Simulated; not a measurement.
# Dy4Ge8Ni4, a composed functional: a self-consistent calculation at fixed positions

Program: an electronic-structure code (development build), plane waves with its own PAW datasets. The cell is a known structure type with other elements put in, then strained and with its atoms displaced. It was generated, and needn't be a real material.

## Input

Lengths are in Å, energies in eV and positions fractional. Keys for the starting density, mixing and convergence are left out.

```yaml
crystal:
  lattice:
    - [0.022584, 8.466596, 0.008285]
    - [4.124562, 0.011021, 0.008753]
    - [2.056827, 4.231073, -7.839175]
  atoms:
    - { symbol: Dy, position: [0.70556, 0.197434, 0.597986] }
    - { symbol: Dy, position: [0.293993, 0.790521, 0.411724] }
    - { symbol: Dy, position: [0.254058, 0.013207, 0.995615] }
    - { symbol: Dy, position: [0.736739, 0.9994, 0.001898] }
    - { symbol: Ge, position: [0.347241, 0.194852, 0.613114] }
    - { symbol: Ge, position: [0.024347, 0.169672, 0.615753] }
    - { symbol: Ge, position: [0.632869, 0.805216, 0.399736] }
    - { symbol: Ge, position: [0.968766, 0.800537, 0.3887] }
    - { symbol: Ge, position: [0.916594, 0.417142, 0.159562] }
    - { symbol: Ge, position: [0.088156, 0.585301, 0.832401] }
    - { symbol: Ge, position: [0.58696, 0.580646, 0.848238] }
    - { symbol: Ge, position: [0.435135, 0.419432, 0.144221] }
    - { symbol: Ni, position: [0.595871, 0.341474, 0.299053] }
    - { symbol: Ni, position: [0.123998, 0.357886, 0.279762] }
    - { symbol: Ni, position: [0.415542, 0.668644, 0.695286] }
    - { symbol: Ni, position: [0.898007, 0.662995, 0.702448] }
kpoints:
  mp_grid: { grid: [3, 5, 3], shift: [0.0, 0.5, 0.0] }
magnetization:
  spin_polarized: false
scf:
  occupations: { method: fermi_dirac, width: 0.0525 }
  lower_state_search: standard
hamiltonian:
  pseudopotentials: { kind: paw }
  xc: { exchange: r2scan, correlation: pbe }
basis:
  ecutwfc: 500
```

## Result

- Free energy: -100254.9696 eV per cell, -6265.9356 eV per atom (its zero depends on the PAW datasets)
- Energy extrapolated to zero smearing: -100254.7459 eV per cell
- Valence electrons: 264
- k-points at the start of the run: 23
- Spin: not polarised

Electrons near each atom are the smooth valence density's integral over a sphere (radii in Å: Dy 1.40, Ge 1.40, Ni 1.38). The spheres may overlap, only waves up to 11 Å⁻¹ are summed, and the values aren't ionic charges.

| Atom | Electrons |
|---|---|
| Dy 1 | 17.98 |
| Dy 2 | 17.98 |
| Dy 3 | 17.78 |
| Dy 4 | 17.82 |
| Ge 5 | 13.24 |
| Ge 6 | 13.33 |
| Ge 7 | 13.29 |
| Ge 8 | 13.17 |
| Ge 9 | 13.04 |
| Ge 10 | 13.05 |
| Ge 11 | 13.41 |
| Ge 12 | 13.37 |
| Ni 13 | 18.06 |
| Ni 14 | 17.94 |
| Ni 15 | 18.07 |
| Ni 16 | 18.20 |

Long-wave Fourier components of the smooth valence density, as its integral over the cell times exp(-iG·r), in electrons:

| h k l | d, Å | Re | Im |
|---|---|---|---|
| 0 0 1 | 7.848 | -24.3 | 2.36 |
| 1 0 0 | 7.458 | -6.35 | 0.00 |
| 1 0 1 | 7.445 | -5.10 | 1.90 |
| 1 0 -1 | 4.455 | 4.80 | -0.99 |
| 1 0 2 | 4.447 | -1.29 | -1.48 |
| 2 0 1 | 4.233 | -36.9 | -2.55 |
| 0 1 0 | 3.993 | -17.2 | 1.80 |
| 0 1 1 | 3.985 | -27.6 | -1.01 |
| 0 0 2 | 3.924 | -18.2 | -5.45 |
| 2 0 0 | 3.729 | 2.16 | -5.04 |
| 2 0 2 | 3.723 | 4.42 | -1.44 |
| 1 1 1 | 3.716 | -5.57 | -0.23 |
| 1 -1 0 | 3.700 | -3.66 | -0.46 |
| 1 1 0 | 3.364 | 5.03 | 1.71 |

This state isn't known to be the ground state.
